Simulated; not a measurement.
# Mn2C2O6, r2SCAN: a self-consistent calculation at fixed positions

Program: an electronic-structure code (development build), plane waves with its own PAW datasets. The cell is a known structure type with other elements put in, at an estimated volume. It was generated, and needn't be a real material.

## Input

Lengths are in Å, energies in eV and positions fractional. Keys for the starting density, mixing and convergence are left out.

```yaml
crystal:
  lattice:
    - [2.30750809, 3.99672037, 0.0]
    - [-2.30750809, 3.99672037, 0.0]
    - [-2.30750809, 1.33223675, 5.09480668]
  atoms:
    - { symbol: Mn, position: [0.0, 0.0, 0.0] }
    - { symbol: Mn, position: [0.5, 0.0, 0.5] }
    - { symbol: C, position: [0.25, 0.5, 0.75] }
    - { symbol: C, position: [0.75, 0.5, 0.25] }
    - { symbol: O, position: [0.51, 0.24, 0.75] }
    - { symbol: O, position: [0.25, 0.76, 0.75] }
    - { symbol: O, position: [0.99, 0.5, 0.75] }
    - { symbol: O, position: [0.49, 0.76, 0.25] }
    - { symbol: O, position: [0.75, 0.24, 0.25] }
    - { symbol: O, position: [0.01, 0.5, 0.25] }
kpoints:
  mp_grid: { grid: [5, 5, 4], shift: [0.0, 0.5, 0.5] }
magnetization:
  spin_polarized: false
scf:
  occupations: { method: fermi_dirac }
  lower_state_search: "off"
hamiltonian:
  pseudopotentials: { kind: paw }
  xc: r2scan
basis:
  ecutwfc: 500
```

## Result

- Free energy: -11716.3934 eV per cell, -1171.6393 eV per atom (its zero depends on the PAW datasets)
- Energy extrapolated to zero smearing: -11716.1682 eV per cell
- Valence electrons: 74
- k-points at the start of the run: 30
- Spin: not polarised

Electrons near each atom are the smooth valence density's integral over a sphere (radii in Å: Mn 1.40, C 1.06, O 0.95). The spheres may overlap, only waves up to 11 Å⁻¹ are summed, and the values aren't ionic charges.

| Atom | Electrons |
|---|---|
| Mn 1 | 14.30 |
| Mn 2 | 14.30 |
| C 3 | 7.11 |
| C 4 | 7.11 |
| O 5 | 6.15 |
| O 6 | 6.15 |
| O 7 | 6.15 |
| O 8 | 6.15 |
| O 9 | 6.15 |
| O 10 | 6.15 |

Long-wave Fourier components of the smooth valence density, as its integral over the cell times exp(-iG·r), in electrons:

| h k l | d, Å | Re | Im |
|---|---|---|---|
| 0 1 0 | 3.542 | 9.38 | 0.00 |
| 1 0 -1 | 3.542 | 9.38 | 0.00 |
| 1 1 1 | 3.542 | 9.38 | 0.00 |
| 0 1 2 | 2.762 | 30.7 | 0.00 |
| 1 0 1 | 2.762 | 30.7 | 0.00 |
| 1 1 -1 | 2.762 | 30.7 | 0.00 |
| 0 0 2 | 2.547 | -8.58 | 0.00 |
| 1 -1 -1 | 2.308 | 11.9 | 0.00 |
| 1 2 1 | 2.308 | 11.9 | 0.00 |
| 2 1 0 | 2.308 | 11.9 | 0.00 |
| 1 -1 0 | 2.102 | -13.8 | 0.00 |
| 1 -1 -2 | 2.102 | 13.8 | 0.00 |
| 1 2 0 | 2.102 | 13.8 | 0.00 |
| 1 2 2 | 2.102 | -13.8 | 0.00 |

This state isn't known to be the ground state.
